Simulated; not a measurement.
# Sm2O2, PBE: a self-consistent calculation at fixed positions

Program: an electronic-structure code (development build), plane waves with its own PAW datasets. The cell is a known structure type with other elements put in, at an estimated volume. It was generated, and needn't be a real material.

## Input

Lengths are in Å, energies in eV and positions fractional. Keys for the starting density, mixing and convergence are left out.

```yaml
crystal:
  lattice:
    - [5.05652758, 2.52826379, 2.52826379]
    - [2.52826379, 5.05652758, 2.52826379]
    - [2.52826379, 2.52826379, 5.05652758]
  atoms:
    - { symbol: Sm, position: [0.0, 0.0, 0.0], spin: 6.0 }
    - { symbol: Sm, position: [0.5, 0.5, 0.5], spin: 6.0 }
    - { symbol: O, position: [0.25, 0.25, 0.25] }
    - { symbol: O, position: [0.75, 0.75, 0.75] }
kpoints:
  mp_grid: { grid: [6, 6, 6], shift: [0.5, 0.5, 0.5] }
magnetization:
  spin_polarized: true
scf:
  occupations: { method: fermi_dirac, width: 0.0139 }
hamiltonian:
  pseudopotentials: { kind: paw }
  xc: pbe
basis:
  ecutwfc: 420
```

## Result

- Free energy: -17630.1956 eV per cell, -4407.5489 eV per atom (its zero depends on the PAW datasets)
- Energy extrapolated to zero smearing: -17630.1894 eV per cell
- Valence electrons: 44
- k-points at the start of the run: 108 (the crystal's symmetry wasn't imposed)
- Spin: collinear
- Total spin moment of the cell: about 11.8 μB

Electrons near each atom are the smooth valence density's integral over a sphere (radii in Å: Sm 1.40, O 0.95). The spheres may overlap, only waves up to 11 Å⁻¹ are summed, and the values aren't ionic charges. The spin moments are the program's own, from other spheres that don't overlap.

| Atom | Electrons | Spin moment, μB |
|---|---|---|
| Sm 1 | 13.86 | 5.50 |
| Sm 2 | 13.86 | 5.50 |
| O 3 | 5.63 | -0.08 |
| O 4 | 5.63 | -0.08 |

Long-wave Fourier components of the smooth valence density, as its integral over the cell times exp(-iG·r), in electrons:

| h k l | d, Å | Re | Im |
|---|---|---|---|
| 0 1 1 | 2.919 | 8.25 | 0.00 |
| 1 0 1 | 2.919 | 8.25 | 0.00 |
| 1 1 0 | 2.919 | 8.25 | 0.00 |
| 2 2 2 | 2.919 | 8.25 | 0.00 |
| 1 1 2 | 2.528 | 22.6 | 0.00 |
| 1 2 1 | 2.528 | 22.6 | 0.00 |
| 2 1 1 | 2.528 | 22.6 | 0.00 |
| 3 3 2 | 1.788 | 13.3 | 0.00 |
| 0 1 -1 | 1.788 | 13.3 | 0.00 |
| 1 0 -1 | 1.788 | 13.3 | 0.00 |
| 1 -1 0 | 1.788 | 13.3 | 0.00 |
| 2 3 3 | 1.788 | 13.3 | 0.00 |
| 3 2 3 | 1.788 | 13.3 | 0.00 |
| 1 2 3 | 1.525 | 1.97 | 0.00 |

This state isn't known to be the ground state. An open f shell has many self-consistent states, and a run often ends in a higher one.
